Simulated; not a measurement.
# CrN, PBE: a self-consistent calculation at fixed positions

Program: an electronic-structure code (development build), plane waves with its own PAW datasets. The cell is strained, with displaced atoms. It was generated, and needn't be a real material.

## Input

Lengths are in Å, energies in eV and positions fractional. Keys for the starting density, mixing and convergence are left out.

```yaml
crystal:
  lattice:
    - [0.000746, 2.072696, 2.072126]
    - [2.073001, 0.001241, 2.071632]
    - [2.073008, 2.072208, 0.001234]
  atoms:
    - { symbol: Cr, position: [0.007409, 0.010692, 0.975092] }
    - { symbol: "N", position: [0.494604, 0.452906, 0.570549] }
kpoints:
  mp_grid: { grid: [7, 7, 7], shift: [0.0, 0.0, 0.0] }
magnetization:
  spin_polarized: false
scf:
  occupations: { method: fermi_dirac }
  lower_state_search: "off"
hamiltonian:
  pseudopotentials: { kind: paw }
  xc: pbe
basis:
  ecutwfc: 420
```

## Result

- Free energy: -3762.1420 eV per cell, -1881.0710 eV per atom (its zero depends on the PAW datasets)
- Energy extrapolated to zero smearing: -3762.0896 eV per cell
- Valence electrons: 19
- k-points at the start of the run: 172
- Spin: not polarised

Electrons near each atom are the smooth valence density's integral over a sphere (radii in Å: Cr 1.40, N 1.02). The spheres may overlap, only waves up to 11 Å⁻¹ are summed, and the values aren't ionic charges.

| Atom | Electrons |
|---|---|
| Cr 1 | 14.22 |
| N 2 | 5.03 |

Long-wave Fourier components of the smooth valence density, as its integral over the cell times exp(-iG·r), in electrons:

| h k l | d, Å | Re | Im |
|---|---|---|---|
| 1 1 1 | 2.394 | 5.19 | 0.66 |
| 1 0 0 | 2.393 | 5.17 | -0.47 |
| 0 0 1 | 2.392 | 5.34 | 2.45 |
| 0 1 0 | 2.392 | 5.28 | -1.36 |
| 0 1 1 | 2.073 | 8.99 | 0.29 |
| 1 0 1 | 2.072 | 8.81 | -0.12 |
| 1 1 0 | 2.071 | 8.87 | -0.07 |
| 1 1 2 | 1.466 | 5.03 | 0.31 |
| 2 1 1 | 1.465 | 5.24 | -0.10 |
| 1 2 1 | 1.465 | 5.24 | 0.08 |
| 1 -1 0 | 1.465 | 5.21 | -0.17 |
| 1 0 -1 | 1.465 | 5.06 | -0.40 |
| 0 1 -1 | 1.464 | 4.88 | -0.27 |
| 1 2 2 | 1.250 | 2.58 | 0.54 |

This state isn't known to be the ground state.
